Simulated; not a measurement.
# CeC4H12, PBE: a self-consistent calculation at fixed positions

Program: an electronic-structure code (development build), plane waves with its own PAW datasets. The system is an isolated atom, molecule or cluster in a periodic box.

## Input

Lengths are in Å, energies in eV and positions fractional. Keys for the starting density, mixing and convergence are left out.

```yaml
crystal:
  lattice:
    - [15.150513, 0.0, 0.0]
    - [0.0, 15.150513, 0.0]
    - [0.0, 0.0, 15.150513]
  atoms:
    - { symbol: Ce, position: [0.5, 0.5, 0.5] }
    - { symbol: C, position: [0.610041487, 0.610041487, 0.610041487] }
    - { symbol: H, position: [0.596022835, 0.596022835, 0.679200744] }
    - { symbol: H, position: [0.679200744, 0.596022835, 0.596022835] }
    - { symbol: H, position: [0.596022835, 0.679200744, 0.596022835] }
    - { symbol: C, position: [0.610041487, 0.389958513, 0.389958513] }
    - { symbol: H, position: [0.651474774, 0.348525226, 0.431703135] }
    - { symbol: H, position: [0.568296865, 0.348525226, 0.348525226] }
    - { symbol: H, position: [0.651474774, 0.431703135, 0.348525226] }
    - { symbol: C, position: [0.389958513, 0.610041487, 0.389958513] }
    - { symbol: H, position: [0.348525226, 0.651474774, 0.431703135] }
    - { symbol: H, position: [0.431703135, 0.651474774, 0.348525226] }
    - { symbol: H, position: [0.348525226, 0.568296865, 0.348525226] }
    - { symbol: C, position: [0.389958513, 0.389958513, 0.610041487] }
    - { symbol: H, position: [0.403977165, 0.403977165, 0.679200744] }
    - { symbol: H, position: [0.320799256, 0.403977165, 0.596022835] }
    - { symbol: H, position: [0.403977165, 0.320799256, 0.596022835] }
kpoints:
  mp_grid: { grid: [1, 1, 1], shift: [0.0, 0.0, 0.0] }
magnetization:
  spin_polarized: false
scf:
  occupations: { method: fermi_dirac }
  lower_state_search: "off"
hamiltonian:
  pseudopotentials: { kind: paw }
  xc: pbe
basis:
  ecutwfc: 420
```

## Result

- Free energy: -7768.3818 eV per cell, -456.9636 eV per atom (its zero depends on the PAW datasets)
- Energy extrapolated to zero smearing: -7768.2443 eV per cell
- Valence electrons: 40
- k-points at the start of the run: 1
- Spin: not polarised

Electrons near each atom are the smooth valence density's integral over a sphere (radii in Å: Ce 1.40, C 1.06, H 0.66). The spheres may overlap, only waves up to 11 Å⁻¹ are summed, and the values aren't ionic charges.

| Atom | Electrons |
|---|---|
| Ce 1 | 9.11 |
| C 2 | 4.29 |
| H 3 | 0.87 |
| H 4 | 0.87 |
| H 5 | 0.87 |
| C 6 | 4.29 |
| H 7 | 0.87 |
| H 8 | 0.87 |
| H 9 | 0.87 |
| C 10 | 4.29 |
| H 11 | 0.87 |
| H 12 | 0.87 |
| H 13 | 0.87 |
| C 14 | 4.29 |
| H 15 | 0.87 |
| H 16 | 0.87 |
| H 17 | 0.87 |

Long-wave Fourier components of the smooth valence density, as its integral over the cell times exp(-iG·r), in electrons:

| h k l | d, Å | Re | Im |
|---|---|---|---|
| 0 0 1 | 15.150 | -31.6 | -0.01 |
| 0 1 0 | 15.150 | -31.6 | 0.00 |
| 1 0 0 | 15.150 | -31.6 | 0.00 |
| 0 1 1 | 10.713 | 25.3 | 0.00 |
| 0 1 -1 | 10.713 | 25.3 | 0.00 |
| 1 0 1 | 10.713 | 25.3 | 0.00 |
| 1 0 -1 | 10.713 | 25.3 | 0.00 |
| 1 1 0 | 10.713 | 25.3 | 0.00 |
| 1 -1 0 | 10.713 | 25.4 | 0.00 |
| 1 1 1 | 8.747 | -20.7 | -7.28 |
| 1 1 -1 | 8.747 | -20.7 | 7.28 |
| 1 -1 1 | 8.747 | -20.6 | 7.33 |
| 1 -1 -1 | 8.747 | -20.6 | -7.33 |
| 0 0 2 | 7.575 | 12.8 | 0.01 |

This state isn't known to be the ground state.
